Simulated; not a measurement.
# Ge8La8, a composed functional: a self-consistent calculation at fixed positions

Program: an electronic-structure code (development build), plane waves with its own PAW datasets. The cell is a slab in vacuum. It was generated, and needn't be a real material.

## Input

Lengths are in Å, energies in eV and positions fractional. Keys for the starting density, mixing and convergence are left out.

```yaml
crystal:
  lattice:
    - [7.030986, 0.0, 0.0]
    - [0.048428, 6.62721, 0.0]
    - [0.0, 0.0, 18.257489]
  atoms:
    - { symbol: Ge, position: [0.26293, 0.455645, 0.063322] }
    - { symbol: Ge, position: [0.439232, 0.45134, 0.286015] }
    - { symbol: Ge, position: [0.895712, 0.961952, 0.102656] }
    - { symbol: Ge, position: [0.083637, 0.969674, 0.330389] }
    - { symbol: Ge, position: [0.882412, 0.565924, 0.108468] }
    - { symbol: Ge, position: [0.099138, 0.568437, 0.332864] }
    - { symbol: Ge, position: [0.252814, 0.051675, 0.06167] }
    - { symbol: Ge, position: [0.435712, 0.069325, 0.289288] }
    - { symbol: La, position: [0.096061, 0.268309, 0.212598] }
    - { symbol: La, position: [0.276304, 0.287326, 0.443208] }
    - { symbol: La, position: [0.266451, 0.745138, 0.194614] }
    - { symbol: La, position: [0.449829, 0.778275, 0.422678] }
    - { symbol: La, position: [0.571022, 0.735545, 0.014803] }
    - { symbol: La, position: [0.765071, 0.750999, 0.245917] }
    - { symbol: La, position: [0.584765, 0.26629, 0.146912] }
    - { symbol: La, position: [0.758265, 0.255739, 0.381752] }
kpoints:
  mp_grid: { grid: [3, 3, 1], shift: [0.5, 0.0, 0.0] }
magnetization:
  spin_polarized: false
scf:
  occupations: { method: fermi_dirac }
  lower_state_search: "off"
hamiltonian:
  pseudopotentials: { kind: paw }
  xc: { exchange: pbe, correlation: lda }
basis:
  ecutwfc: 420
```

## Result

- Free energy: -85170.1110 eV per cell, -5323.1319 eV per atom (its zero depends on the PAW datasets)
- Energy extrapolated to zero smearing: -85169.8595 eV per cell
- Valence electrons: 200
- k-points at the start of the run: 5
- Spin: not polarised

Electrons near each atom are the smooth valence density's integral over a sphere (radii in Å: Ge 1.40, La 1.40). The spheres may overlap, only waves up to 11 Å⁻¹ are summed, and the values aren't ionic charges.

| Atom | Electrons |
|---|---|
| Ge 1 | 12.94 |
| Ge 2 | 13.24 |
| Ge 3 | 12.98 |
| Ge 4 | 13.07 |
| Ge 5 | 13.04 |
| Ge 6 | 13.11 |
| Ge 7 | 12.87 |
| Ge 8 | 13.18 |
| La 9 | 8.42 |
| La 10 | 8.30 |
| La 11 | 8.41 |
| La 12 | 8.28 |
| La 13 | 8.23 |
| La 14 | 8.34 |
| La 15 | 8.34 |
| La 16 | 8.27 |

Long-wave Fourier components of the smooth valence density, as its integral over the cell times exp(-iG·r), in electrons:

| h k l | d, Å | Re | Im |
|---|---|---|---|
| 0 0 1 | 18.258 | 23.5 | -135 |
| 0 0 2 | 9.129 | -17.7 | -8.08 |
| 1 0 0 | 7.031 | -1.26 | -32.7 |
| 0 1 0 | 6.627 | -2.81 | -0.97 |
| 1 0 1 | 6.561 | -13.2 | 1.28 |
| 1 0 -1 | 6.561 | 27.0 | 8.11 |
| 0 1 1 | 6.229 | -2.90 | 10.5 |
| 0 1 -1 | 6.229 | 1.85 | 6.60 |
| 0 0 3 | 6.086 | 28.6 | -35.3 |
| 1 0 2 | 5.570 | 8.53 | -11.8 |
| 1 0 -2 | 5.570 | -13.9 | 10.8 |
| 0 1 2 | 5.363 | 3.50 | 3.13 |
| 0 1 -2 | 5.363 | -1.76 | -0.33 |
| 1 1 0 | 4.840 | -8.78 | 9.73 |

This state isn't known to be the ground state.
